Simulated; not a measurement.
# V8Rh16Sn8, PBE: a self-consistent calculation at fixed positions

Program: an electronic-structure code (development build), plane waves with its own PAW datasets. The cell is strained, with displaced atoms. It was generated, and needn't be a real material.

## Input

Lengths are in Å, energies in eV and positions fractional. Keys for the starting density, mixing and convergence are left out.

```yaml
crystal:
  lattice:
    - [0.093161, 6.310559, 6.237525]
    - [9.067114, 0.140209, 3.118294]
    - [6.043861, 0.089579, -6.233944]
  atoms:
    - { symbol: V, position: [0.511951, 0.224752, 0.151022] }
    - { symbol: V, position: [0.994593, 0.261603, 0.112768] }
    - { symbol: V, position: [0.526548, 0.23146, 0.63871] }
    - { symbol: V, position: [0.458828, 0.776391, 0.37288] }
    - { symbol: V, position: [0.988988, 0.229109, 0.618108] }
    - { symbol: V, position: [0.017651, 0.726872, 0.37925] }
    - { symbol: V, position: [0.499663, 0.746897, 0.89014] }
    - { symbol: V, position: [0.024963, 0.752224, 0.878213] }
    - { symbol: Rh, position: [0.229757, 0.128159, 0.051583] }
    - { symbol: Rh, position: [0.733435, 0.14791, 0.018318] }
    - { symbol: Rh, position: [0.223815, 0.134146, 0.522433] }
    - { symbol: Rh, position: [0.265321, 0.626877, 0.319525] }
    - { symbol: Rh, position: [0.768135, 0.091434, 0.594168] }
    - { symbol: Rh, position: [0.791241, 0.626086, 0.364676] }
    - { symbol: Rh, position: [0.219789, 0.634075, 0.786604] }
    - { symbol: Rh, position: [0.736019, 0.640503, 0.779533] }
    - { symbol: Rh, position: [0.713375, 0.381629, 0.167235] }
    - { symbol: Rh, position: [0.260093, 0.396534, 0.168471] }
    - { symbol: Rh, position: [0.731797, 0.406283, 0.67179] }
    - { symbol: Rh, position: [0.792015, 0.887884, 0.454313] }
    - { symbol: Rh, position: [0.230427, 0.373084, 0.704055] }
    - { symbol: Rh, position: [0.232983, 0.914278, 0.406945] }
    - { symbol: Rh, position: [0.7454, 0.875242, 0.932781] }
    - { symbol: Rh, position: [0.273309, 0.820738, 0.99725] }
    - { symbol: Sn, position: [0.007133, 0.000476, 0.994425] }
    - { symbol: Sn, position: [0.435949, 0.019096, 0.915911] }
    - { symbol: Sn, position: [0.995645, 0.002604, 0.505648] }
    - { symbol: Sn, position: [0.00923, 0.526337, 0.247741] }
    - { symbol: Sn, position: [0.528871, 0.008012, 0.532174] }
    - { symbol: Sn, position: [0.538774, 0.506567, 0.282986] }
    - { symbol: Sn, position: [0.018729, 0.488021, 0.772006] }
    - { symbol: Sn, position: [0.480066, 0.512468, 0.726264] }
kpoints:
  mp_grid: { grid: [3, 3, 3], shift: [0.5, 0.0, 0.5] }
magnetization:
  spin_polarized: false
scf:
  occupations: { method: cold, width: 0.1589 }
  lower_state_search: "off"
hamiltonian:
  pseudopotentials: { kind: paw }
  xc: pbe
basis:
  ecutwfc: 420
```

## Result

- Free energy: -173940.0311 eV per cell, -5435.6260 eV per atom (its zero depends on the PAW datasets)
- Energy extrapolated to zero smearing: -173940.0199 eV per cell
- Valence electrons: 488
- k-points at the start of the run: 14
- Spin: not polarised

Electrons near each atom are the smooth valence density's integral over a sphere (radii in Å: V 1.40, Rh 1.40, Sn 1.40). The spheres may overlap, only waves up to 11 Å⁻¹ are summed, and the values aren't ionic charges.

| Atom | Electrons |
|---|---|
| V 1 | 12.28 |
| V 2 | 12.31 |
| V 3 | 12.37 |
| V 4 | 12.58 |
| V 5 | 12.22 |
| V 6 | 12.44 |
| V 7 | 12.15 |
| V 8 | 12.69 |
| Rh 9 | 16.55 |
| Rh 10 | 16.40 |
| Rh 11 | 16.64 |
| Rh 12 | 16.73 |
| Rh 13 | 16.87 |
| Rh 14 | 16.49 |
| Rh 15 | 16.58 |
| Rh 16 | 16.45 |
| Rh 17 | 16.43 |
| Rh 18 | 16.48 |
| Rh 19 | 16.61 |
| Rh 20 | 16.64 |
| Rh 21 | 16.62 |
| Rh 22 | 16.56 |
| Rh 23 | 16.69 |
| Rh 24 | 16.90 |
| Sn 25 | 12.78 |
| Sn 26 | 12.64 |
| Sn 27 | 12.87 |
| Sn 28 | 12.58 |
| Sn 29 | 12.84 |
| Sn 30 | 12.92 |
| Sn 31 | 12.97 |
| Sn 32 | 12.67 |

Long-wave Fourier components of the smooth valence density, as its integral over the cell times exp(-iG·r), in electrons:

| h k l | d, Å | Re | Im |
|---|---|---|---|
| 1 0 -1 | 7.486 | 10.7 | -10.3 |
| 0 1 1 | 7.393 | 0.88 | -0.18 |
| 1 1 0 | 7.225 | 10.1 | 6.65 |
| 0 1 0 | 7.077 | 0.97 | 5.77 |
| 1 0 0 | 6.306 | 9.00 | -6.25 |
| 0 0 1 | 5.767 | -6.40 | 11.9 |
| 1 -1 -1 | 5.587 | 3.59 | 3.49 |
| 1 1 -1 | 4.790 | 10.7 | 10.5 |
| 0 2 1 | 4.639 | -19.0 | 17.5 |
| 1 2 0 | 4.339 | -2.29 | 2.97 |
| 1 -1 -2 | 4.339 | 4.04 | 6.67 |
| 1 1 1 | 4.270 | -4.69 | -13.7 |
| 2 1 -1 | 4.237 | 13.4 | -13.1 |
| 2 0 -1 | 4.228 | -14.0 | -7.81 |

This state isn't known to be the ground state.
